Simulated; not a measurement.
# AlRu3, a composed functional: a self-consistent calculation at fixed positions

Program: an electronic-structure code (development build), plane waves with its own PAW datasets. The cell is a known structure type with other elements put in, then strained and with its atoms displaced. It was generated, and needn't be a real material.

## Input

Lengths are in Å, energies in eV and positions fractional. Keys for the starting density, mixing and convergence are left out.

```yaml
crystal:
  lattice:
    - [0.020229, 4.440461, -0.041539]
    - [4.297893, 0.020229, 0.000963]
    - [2.158128, 2.270591, -4.061207]
  atoms:
    - { symbol: Al, position: [0.008866, 0.034401, 0.980504] }
    - { symbol: Ru, position: [0.494558, 0.42262, 0.025853] }
    - { symbol: Ru, position: [0.249437, 0.692412, 0.546699] }
    - { symbol: Ru, position: [0.690414, 0.165694, 0.535501] }
kpoints:
  mp_grid: { grid: [5, 5, 5], shift: [0.0, 0.0, 0.5] }
magnetization:
  spin_polarized: false
scf:
  occupations: { method: fermi_dirac }
  lower_state_search: "off"
hamiltonian:
  pseudopotentials: { kind: paw }
  xc: { exchange: rpbe, correlation: lyp }
basis:
  ecutwfc: 420
```

## Result

- Free energy: -18189.2303 eV per cell, -4547.3076 eV per atom (its zero depends on the PAW datasets)
- Energy extrapolated to zero smearing: -18189.0973 eV per cell
- Valence electrons: 51
- k-points at the start of the run: 63
- Spin: not polarised

Electrons near each atom are the smooth valence density's integral over a sphere (radii in Å: Al 1.40, Ru 1.40). The spheres may overlap, only waves up to 11 Å⁻¹ are summed, and the values aren't ionic charges.

| Atom | Electrons |
|---|---|
| Al 1 | 1.95 |
| Ru 2 | 14.75 |
| Ru 3 | 14.80 |
| Ru 4 | 14.79 |

Long-wave Fourier components of the smooth valence density, as its integral over the cell times exp(-iG·r), in electrons:

| h k l | d, Å | Re | Im |
|---|---|---|---|
| 0 0 1 | 4.040 | -10.1 | 4.37 |
| 1 0 1 | 3.923 | -5.37 | 1.23 |
| 1 0 0 | 3.860 | -14.8 | -1.28 |
| 0 1 0 | 3.795 | -7.43 | -4.83 |
| 0 1 1 | 3.793 | -12.6 | -4.32 |
| 1 1 1 | 3.102 | -7.78 | -3.64 |
| 1 -1 0 | 3.074 | -9.60 | 0.78 |
| 1 1 2 | 2.476 | 22.4 | 3.27 |
| 1 -1 1 | 2.463 | 19.8 | -12.0 |
| 1 1 0 | 2.445 | 18.7 | 12.6 |
| 1 -1 -1 | 2.430 | 22.6 | -2.15 |
| 1 0 2 | 2.323 | -10.4 | 3.30 |
| 1 0 -1 | 2.283 | -5.05 | -0.46 |
| 0 1 -1 | 2.283 | -6.17 | -4.74 |

This state isn't known to be the ground state.
